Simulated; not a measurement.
# Cr4O12V4, PBE +U: a self-consistent calculation at fixed positions

Program: an electronic-structure code (development build), plane waves with its own PAW datasets. The cell is a known structure type with other elements put in, at an estimated volume. It was generated, and needn't be a real material.

## Input

Lengths are in Å, energies in eV and positions fractional. Keys for the starting density, mixing and convergence are left out.

```yaml
crystal:
  lattice:
    - [2.50335527, 4.33593693, 0.0]
    - [-5.00671054, 8.67187385, 0.0]
    - [0.0, -2.89062496, 4.73331797]
  atoms:
    - { symbol: Cr, position: [0.14183, 0.070915, 0.42549] }
    - { symbol: Cr, position: [0.14183, 0.570915, 0.42549] }
    - { symbol: Cr, position: [0.85817, 0.429085, 0.57451] }
    - { symbol: Cr, position: [0.85817, 0.929085, 0.57451] }
    - { symbol: O, position: [0.44695, 0.357025, 0.2295] }
    - { symbol: O, position: [0.44695, 0.857025, 0.2295] }
    - { symbol: O, position: [0.0685, 0.223475, 0.2295] }
    - { symbol: O, position: [0.0685, 0.723475, 0.2295] }
    - { symbol: O, position: [0.71405, 0.03425, 0.2295] }
    - { symbol: O, position: [0.71405, 0.53425, 0.2295] }
    - { symbol: O, position: [0.55305, 0.142975, 0.7705] }
    - { symbol: O, position: [0.55305, 0.642975, 0.7705] }
    - { symbol: O, position: [0.9315, 0.276525, 0.7705] }
    - { symbol: O, position: [0.9315, 0.776525, 0.7705] }
    - { symbol: O, position: [0.28595, 0.46575, 0.7705] }
    - { symbol: O, position: [0.28595, 0.96575, 0.7705] }
    - { symbol: V, position: [0.35471, 0.177355, 0.06413] }
    - { symbol: V, position: [0.35471, 0.677355, 0.06413] }
    - { symbol: V, position: [0.64529, 0.322645, 0.93587] }
    - { symbol: V, position: [0.64529, 0.822645, 0.93587] }
kpoints:
  mp_grid: { grid: [4, 2, 4], shift: [0.0, 0.5, 0.0] }
magnetization:
  spin_polarized: true
scf:
  occupations: { method: gaussian, width: 0.0252 }
hamiltonian:
  pseudopotentials: { kind: paw }
  xc: pbe
  hubbard:
    projectors: all-electron-ortho-atomic
    sites:
      - { species: Cr, l: d, u_eff: 2.66 }
      - { species: V, l: d, u_eff: 1.9 }
basis:
  ecutwfc: 420
```

## Result

- Free energy: -31966.8927 eV per cell, -1598.3446 eV per atom (its zero depends on the PAW datasets)
- Energy extrapolated to zero smearing: -31966.8926 eV per cell
- Valence electrons: 180
- k-points at the start of the run: 16
- Spin: collinear
- Total spin moment of the cell: about 20.0 μB

Electrons near each atom are the smooth valence density's integral over a sphere (radii in Å: Cr 1.40, O 0.95, V 1.40). The spheres may overlap, only waves up to 11 Å⁻¹ are summed, and the values aren't ionic charges. The spin moments are the program's own, from other spheres that don't overlap.

| Atom | Electrons | Spin moment, μB |
|---|---|---|
| Cr 1 | 13.31 | 2.97 |
| Cr 2 | 13.31 | 2.97 |
| Cr 3 | 13.31 | 2.97 |
| Cr 4 | 13.31 | 2.97 |
| O 5 | 5.78 | -0.08 |
| O 6 | 5.78 | -0.08 |
| O 7 | 5.78 | -0.08 |
| O 8 | 5.78 | -0.08 |
| O 9 | 5.78 | -0.08 |
| O 10 | 5.78 | -0.08 |
| O 11 | 5.78 | -0.08 |
| O 12 | 5.78 | -0.08 |
| O 13 | 5.78 | -0.08 |
| O 14 | 5.78 | -0.08 |
| O 15 | 5.78 | -0.08 |
| O 16 | 5.78 | -0.08 |
| V 17 | 13.70 | 1.12 |
| V 18 | 13.70 | 1.12 |
| V 19 | 13.70 | 1.12 |
| V 20 | 13.70 | 1.12 |

Long-wave Fourier components of the smooth valence density, as its integral over the cell times exp(-iG·r), in electrons:

| h k l | d, Å | Re | Im |
|---|---|---|---|
| 0 0 1 | 4.733 | 5.72 | 0.00 |
| 1 0 0 | 4.147 | -2.04 | 0.00 |
| 0 2 0 | 4.147 | -2.04 | 0.00 |
| 1 2 -1 | 4.147 | -2.04 | 0.00 |
| 1 0 -1 | 3.700 | -23.4 | 0.00 |
| 0 2 -1 | 3.700 | -23.4 | 0.00 |
| 1 2 0 | 3.700 | -23.4 | 0.00 |
| 1 0 1 | 2.747 | -55.8 | 0.00 |
| 0 2 1 | 2.747 | -55.8 | 0.00 |
| 1 2 -2 | 2.747 | -55.8 | 0.00 |
| 1 -2 0 | 2.503 | 38.9 | 0.00 |
| 2 2 -1 | 2.503 | 38.8 | 0.00 |
| 1 4 -1 | 2.503 | 38.9 | 0.00 |
| 1 0 -2 | 2.376 | -1.05 | 0.00 |

This state isn't known to be the ground state.
